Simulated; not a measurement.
# LaB6, r2SCAN with spin-orbit coupling: a self-consistent calculation at fixed positions

Program: an electronic-structure code (development build), plane waves with its own PAW datasets. The cell matches entry 1000055 of the Crystallography Open Database, at 0.994 times its volume per atom.

## Input

Lengths are in Å, energies in eV and positions fractional. Keys for the starting density, mixing and convergence are left out.

```yaml
crystal:
  lattice:
    - [4.149369, 0.0, 0.0]
    - [0.0, 4.149369, 0.0]
    - [0.0, 0.0, 4.149369]
  atoms:
    - { symbol: La, position: [0.0, 0.0, 0.0] }
    - { symbol: B, position: [0.5, 0.5, 0.2021] }
    - { symbol: B, position: [0.5, 0.5, 0.7979] }
    - { symbol: B, position: [0.2021, 0.5, 0.5] }
    - { symbol: B, position: [0.7979, 0.5, 0.5] }
    - { symbol: B, position: [0.5, 0.2021, 0.5] }
    - { symbol: B, position: [0.5, 0.7979, 0.5] }
kpoints:
  mp_grid: { grid: [4, 4, 4], shift: [0.5, 0.5, 0.5] }
magnetization:
  noncollinear: true
  spin_orbit: true
scf:
  occupations: { method: fermi_dirac, width: 0.0531 }
hamiltonian:
  pseudopotentials: { kind: paw_fr }
  xc: r2scan
basis:
  ecutwfc: 500
```

## Result

- Free energy: -7194.3497 eV per cell, -1027.7642 eV per atom (its zero depends on the PAW datasets)
- Energy extrapolated to zero smearing: -7194.3376 eV per cell
- Valence electrons: 29
- k-points at the start of the run: 4
- Spin: spinor wavefunctions, with every site's spin moment under 0.01 μB

Electrons near each atom are the smooth valence density's integral over a sphere (radii in Å: La 1.40, B 1.15). The spheres may overlap, only waves up to 11 Å⁻¹ are summed, and the values aren't ionic charges.

| Atom | Electrons |
|---|---|
| La 1 | 8.18 |
| B 2 | 3.62 |
| B 3 | 3.62 |
| B 4 | 3.62 |
| B 5 | 3.62 |
| B 6 | 3.62 |
| B 7 | 3.62 |

Long-wave Fourier components of the smooth valence density, as its integral over the cell times exp(-iG·r), in electrons:

| h k l | d, Å | Re | Im |
|---|---|---|---|
| 0 0 1 | 4.149 | -0.81 | 0.00 |
| 0 1 0 | 4.149 | -0.81 | 0.00 |
| 1 0 0 | 4.149 | -0.81 | 0.00 |
| 0 1 1 | 2.934 | 4.90 | 0.00 |
| 0 1 -1 | 2.934 | 4.90 | 0.00 |
| 1 0 1 | 2.934 | 4.90 | 0.00 |
| 1 0 -1 | 2.934 | 4.90 | 0.00 |
| 1 1 0 | 2.934 | 4.90 | 0.00 |
| 1 -1 0 | 2.934 | 4.90 | 0.00 |
| 1 1 1 | 2.396 | 4.24 | 0.00 |
| 1 1 -1 | 2.396 | 4.24 | 0.00 |
| 1 -1 1 | 2.396 | 4.24 | 0.00 |
| 1 -1 -1 | 2.396 | 4.24 | 0.00 |
| 0 0 2 | 2.075 | 3.07 | 0.00 |

This state isn't known to be the ground state.
